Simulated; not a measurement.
# Fe2P4Cs2, r2SCAN: a self-consistent calculation at fixed positions

Program: an electronic-structure code (development build), plane waves with its own PAW datasets. The cell is a known structure type with other elements put in, then strained and with its atoms displaced. It was generated, and needn't be a real material.

## Input

Lengths are in Å, energies in eV and positions fractional. Keys for the starting density, mixing and convergence are left out.

```yaml
crystal:
  lattice:
    - [6.294395, 0.021451, -0.020947]
    - [-3.12862, 5.4423, 0.008571]
    - [-0.030774, -3.637275, 5.56854]
  atoms:
    - { symbol: Fe, position: [0.368765, 0.736464, 0.106538] }
    - { symbol: Fe, position: [0.627002, 0.257863, 0.859873] }
    - { symbol: P, position: [0.486787, 0.975952, 0.485844] }
    - { symbol: P, position: [0.502287, 0.995365, 0.014719] }
    - { symbol: P, position: [0.98575, 0.495409, 0.001023] }
    - { symbol: P, position: [0.498912, 0.491887, 0.992869] }
    - { symbol: Cs, position: [0.130481, 0.244005, 0.356414] }
    - { symbol: Cs, position: [0.885183, 0.765071, 0.638403] }
kpoints:
  mp_grid: { grid: [4, 4, 3], shift: [0.0, 0.0, 0.5] }
magnetization:
  spin_polarized: false
scf:
  occupations: { method: fermi_dirac }
  lower_state_search: "off"
hamiltonian:
  pseudopotentials: { kind: paw }
  xc: r2scan
basis:
  ecutwfc: 500
```

## Result

- Free energy: -23380.3889 eV per cell, -2922.5486 eV per atom (its zero depends on the PAW datasets)
- Energy extrapolated to zero smearing: -23380.2453 eV per cell
- Valence electrons: 70
- k-points at the start of the run: 26
- Spin: not polarised

Electrons near each atom are the smooth valence density's integral over a sphere (radii in Å: Fe 1.40, P 1.39, Cs 1.40). The spheres may overlap, only waves up to 11 Å⁻¹ are summed, and the values aren't ionic charges.

| Atom | Electrons |
|---|---|
| Fe 1 | 17.50 |
| Fe 2 | 17.28 |
| P 3 | 4.76 |
| P 4 | 5.42 |
| P 5 | 5.46 |
| P 6 | 5.54 |
| Cs 7 | 6.70 |
| Cs 8 | 6.70 |

Long-wave Fourier components of the smooth valence density, as its integral over the cell times exp(-iG·r), in electrons:

| h k l | d, Å | Re | Im |
|---|---|---|---|
| 0 0 1 | 5.567 | 20.0 | 1.56 |
| 1 0 0 | 5.187 | -18.3 | -0.66 |
| 0 1 -1 | 5.185 | -19.7 | 1.55 |
| 1 -1 0 | 5.177 | -17.6 | -0.05 |
| 1 0 -1 | 4.587 | 1.42 | 0.06 |
| 0 1 0 | 4.564 | -1.10 | 0.28 |
| 1 -1 1 | 4.544 | 1.47 | 0.41 |
| 1 -1 -1 | 3.320 | -31.2 | 2.16 |
| 0 1 -2 | 3.316 | -30.9 | 5.58 |
| 1 0 1 | 3.309 | -31.2 | -1.98 |
| 1 1 -1 | 3.157 | 30.1 | -2.58 |
| 2 -1 0 | 3.147 | 30.1 | -0.55 |
| 1 -2 1 | 3.139 | 29.9 | 2.39 |
| 1 0 -2 | 2.858 | 8.00 | -2.65 |

This state isn't known to be the ground state.
